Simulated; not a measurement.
# O3VCu, HSE06: a self-consistent calculation at fixed positions

Program: an electronic-structure code (development build), plane waves with its own PAW datasets. The cell matches entry 1526340 of the Crystallography Open Database, at 0.978 times its volume per atom.

## Input

Lengths are in Å, energies in eV and positions fractional. Keys for the starting density, mixing and convergence are left out.

```yaml
crystal:
  lattice:
    - [4.927685, 0.0, 0.0]
    - [2.356487, 4.816577, 0.0]
    - [-2.388368, 1.138164, 4.099201]
  atoms:
    - { symbol: O, position: [0.3546, 0.2248, 0.9717] }
    - { symbol: V, position: [0.2087, 0.9368, 0.852] }
    - { symbol: O, position: [0.0112, 0.7636, 0.5628] }
    - { symbol: O, position: [0.2734, 0.7679, 0.2073] }
    - { symbol: Cu, position: [0.2214, 0.429, 0.3612] }
kpoints:
  mp_grid: { grid: [3, 2, 3], shift: [0, 0, 0] }
magnetization:
  spin_polarized: false
scf:
  occupations: { method: fermi_dirac }
hamiltonian:
  pseudopotentials: { kind: paw }
  xc: hse06
basis:
  ecutwfc: 420
```

## Result

The hybrid ran on the mesh above. Its free energy and density were then corrected to a 5×4×5 mesh, by adding the change that a PBE run showed between the two meshes.

- Free energy: -11231.6504 eV per cell, -2246.3301 eV per atom (its zero depends on the PAW datasets)
- Valence electrons: 50
- k-points at the start of the run: 10
- Spin: not polarised

Electrons near each atom are the smooth valence density's integral over a sphere (radii in Å: O 0.95, V 1.40, Cu 1.40). The spheres may overlap, only waves up to 11 Å⁻¹ are summed, and the values aren't ionic charges.

| Atom | Electrons |
|---|---|
| O 1 | 5.47 |
| V 2 | 12.76 |
| O 3 | 5.57 |
| O 4 | 5.57 |
| Cu 5 | 18.04 |

Long-wave Fourier components of the smooth valence density, as the integral over the cell of the density times exp(-iG·r), in electrons:

| h k l | d, Å | Re | Im |
|---|---|---|---|
| 0 1 0 | 4.641 | -3.76 | 2.15 |
| 0 0 1 | 4.099 | -2.92 | -6.88 |
| 1 0 -1 | 4.060 | 0.27 | -2.51 |
| 1 1 0 | 4.059 | -2.44 | 12.0 |
| 1 0 0 | 3.719 | 6.45 | -33.8 |
| 1 1 -1 | 3.599 | -6.33 | -21.1 |
| 0 1 1 | 3.585 | 10.3 | 15.3 |
| 0 1 -1 | 2.731 | 16.7 | -16.2 |
| 1 -1 -1 | 2.702 | -20.1 | -13.2 |
| 1 2 0 | 2.654 | 17.3 | -1.47 |
| 1 1 1 | 2.475 | 14.6 | -6.72 |
| 2 1 -1 | 2.462 | -13.2 | -4.29 |
| 1 0 -2 | 2.439 | -18.1 | 3.49 |
| 1 -1 0 | 2.378 | 1.35 | -0.65 |

This state isn't known to be the ground state.
